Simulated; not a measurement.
# P8Ag2, r2SCAN with spin-orbit coupling: a self-consistent calculation at fixed positions

Program: an electronic-structure code (development build), plane waves with its own PAW datasets. The cell is a known structure type with other elements put in, at an estimated volume. It was generated, and needn't be a real material.

## Input

Lengths are in Å, energies in eV and positions fractional. Keys for the starting density, mixing and convergence are left out.

```yaml
crystal:
  lattice:
    - [5.209636, 0.0, 0.0]
    - [2.604818, -5.315285, 0.0]
    - [0.0, 0.0, -5.756101]
  atoms:
    - { symbol: P, position: [0.7284, 0.964, 0.698] }
    - { symbol: P, position: [0.2716, 0.036, 0.198] }
    - { symbol: P, position: [0.6924, 0.036, 0.302] }
    - { symbol: P, position: [0.3076, 0.964, 0.802] }
    - { symbol: Ag, position: [0.1741, 0.6518, 0.75] }
    - { symbol: Ag, position: [0.8259, 0.3482, 0.25] }
    - { symbol: P, position: [0.3628, 0.6352, 0.3662] }
    - { symbol: P, position: [0.6372, 0.3648, 0.8662] }
    - { symbol: P, position: [0.998, 0.3648, 0.6338] }
    - { symbol: P, position: [0.002, 0.6352, 0.1338] }
kpoints:
  mp_grid: { grid: [4, 4, 3], shift: [0.0, 0.5, 0.0] }
magnetization:
  noncollinear: true
  spin_orbit: true
scf:
  occupations: { method: fermi_dirac }
hamiltonian:
  pseudopotentials: { kind: paw_fr }
  xc: r2scan
basis:
  ecutwfc: 500
```

## Result

- Free energy: -21258.5113 eV per cell, -2125.8511 eV per atom (its zero depends on the PAW datasets)
- Energy extrapolated to zero smearing: -21258.4416 eV per cell
- Valence electrons: 78
- k-points at the start of the run: 48 (the crystal's symmetry wasn't imposed)
- Spin: spinor wavefunctions, with every site's spin moment under 0.01 μB

Electrons near each atom are the smooth valence density's integral over a sphere (radii in Å: P 1.39, Ag 1.40). The spheres may overlap, only waves up to 11 Å⁻¹ are summed, and the values aren't ionic charges.

| Atom | Electrons |
|---|---|
| P 1 | 4.82 |
| P 2 | 4.82 |
| P 3 | 4.82 |
| P 4 | 4.82 |
| Ag 5 | 18.88 |
| Ag 6 | 18.88 |
| P 7 | 4.72 |
| P 8 | 4.72 |
| P 9 | 4.72 |
| P 10 | 4.72 |

Long-wave Fourier components of the smooth valence density, as its integral over the cell times exp(-iG·r), in electrons:

| h k l | d, Å | Re | Im |
|---|---|---|---|
| 0 1 0 | 5.315 | -14.6 | 0.00 |
| 1 0 0 | 4.678 | 13.6 | 0.00 |
| 1 1 0 | 4.678 | 13.6 | 0.00 |
| 0 1 1 | 3.905 | -20.2 | 0.00 |
| 0 1 -1 | 3.905 | 20.2 | 0.00 |
| 1 0 1 | 3.630 | 22.1 | -0.56 |
| 1 0 -1 | 3.630 | -22.1 | -0.56 |
| 1 1 1 | 3.630 | -22.1 | -0.56 |
| 1 1 -1 | 3.630 | 22.1 | -0.56 |
| 1 2 0 | 2.930 | -28.8 | 0.00 |
| 1 -1 0 | 2.930 | -28.8 | 0.00 |
| 0 0 2 | 2.878 | -30.2 | 0.00 |
| 0 2 0 | 2.658 | -3.74 | 0.00 |
| 1 2 1 | 2.611 | 3.05 | -4.27 |

This state isn't known to be the ground state.
